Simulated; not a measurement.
# Ho2Bi2, PBE: a self-consistent calculation at fixed positions

Program: an electronic-structure code (development build), plane waves with its own PAW datasets. The cell is strained, with displaced atoms. It was generated, and needn't be a real material.

## Input

Lengths are in Å, energies in eV and positions fractional. Keys for the starting density, mixing and convergence are left out.

```yaml
crystal:
  lattice:
    - [-6.447465, 3.333652, 3.259121]
    - [3.189821, 0.009908, 3.181391]
    - [3.160801, 3.168861, 0.038928]
  atoms:
    - { symbol: Ho, position: [0.009985, 0.978181, 0.064522], spin: 4.0 }
    - { symbol: Ho, position: [0.503652, 0.494044, 0.502296], spin: -4.0 }
    - { symbol: Bi, position: [0.159353, 0.726257, 0.727882] }
    - { symbol: Bi, position: [0.728604, 0.231566, 0.286711] }
kpoints:
  mp_grid: { grid: [3, 5, 5], shift: [0.5, 0.5, 0.0] }
magnetization:
  spin_polarized: true
scf:
  occupations: { method: cold, width: 0.1818 }
hamiltonian:
  pseudopotentials: { kind: paw }
  xc: pbe
basis:
  ecutwfc: 420
```

## Result

- Free energy: -47433.4141 eV per cell, -11858.3535 eV per atom (its zero depends on the PAW datasets)
- Energy extrapolated to zero smearing: -47433.4127 eV per cell
- Valence electrons: 72
- k-points at the start of the run: 38
- Spin: collinear
- Total spin moment of the cell: about 0.2 μB

Electrons near each atom are the smooth valence density's integral over a sphere (radii in Å: Ho 1.40, Bi 1.40). The spheres may overlap, only waves up to 11 Å⁻¹ are summed, and the values aren't ionic charges. The spin moments are the program's own, from other spheres that don't overlap.

| Atom | Electrons | Spin moment, μB |
|---|---|---|
| Ho 1 | 18.98 | 3.68 |
| Ho 2 | 18.76 | -3.56 |
| Bi 3 | 13.16 | 0.01 |
| Bi 4 | 13.03 | -0.01 |

Long-wave Fourier components of the smooth valence density, as its integral over the cell times exp(-iG·r), in electrons:

| h k l | d, Å | Re | Im |
|---|---|---|---|
| 1 0 0 | 7.538 | 5.45 | 1.23 |
| 1 -1 -1 | 3.837 | -0.58 | 3.83 |
| 0 1 0 | 3.821 | -0.42 | 1.51 |
| 0 0 1 | 3.809 | -4.90 | -5.77 |
| 2 0 0 | 3.769 | 17.0 | -14.3 |
| 0 1 1 | 3.694 | 11.0 | -5.35 |
| 1 -1 0 | 3.678 | 11.6 | -8.08 |
| 1 0 -1 | 3.634 | 11.8 | -2.45 |
| 1 0 1 | 3.206 | 41.5 | -2.16 |
| 2 -1 -1 | 3.199 | 41.3 | 10.6 |
| 1 1 0 | 3.190 | 42.5 | 8.91 |
| 1 1 1 | 2.963 | -6.48 | -7.03 |
| 2 -1 0 | 2.955 | -5.73 | -5.76 |
| 2 0 -1 | 2.915 | -3.30 | 1.54 |

This state isn't known to be the ground state. An open f shell has many self-consistent states, and a run often ends in a higher one.
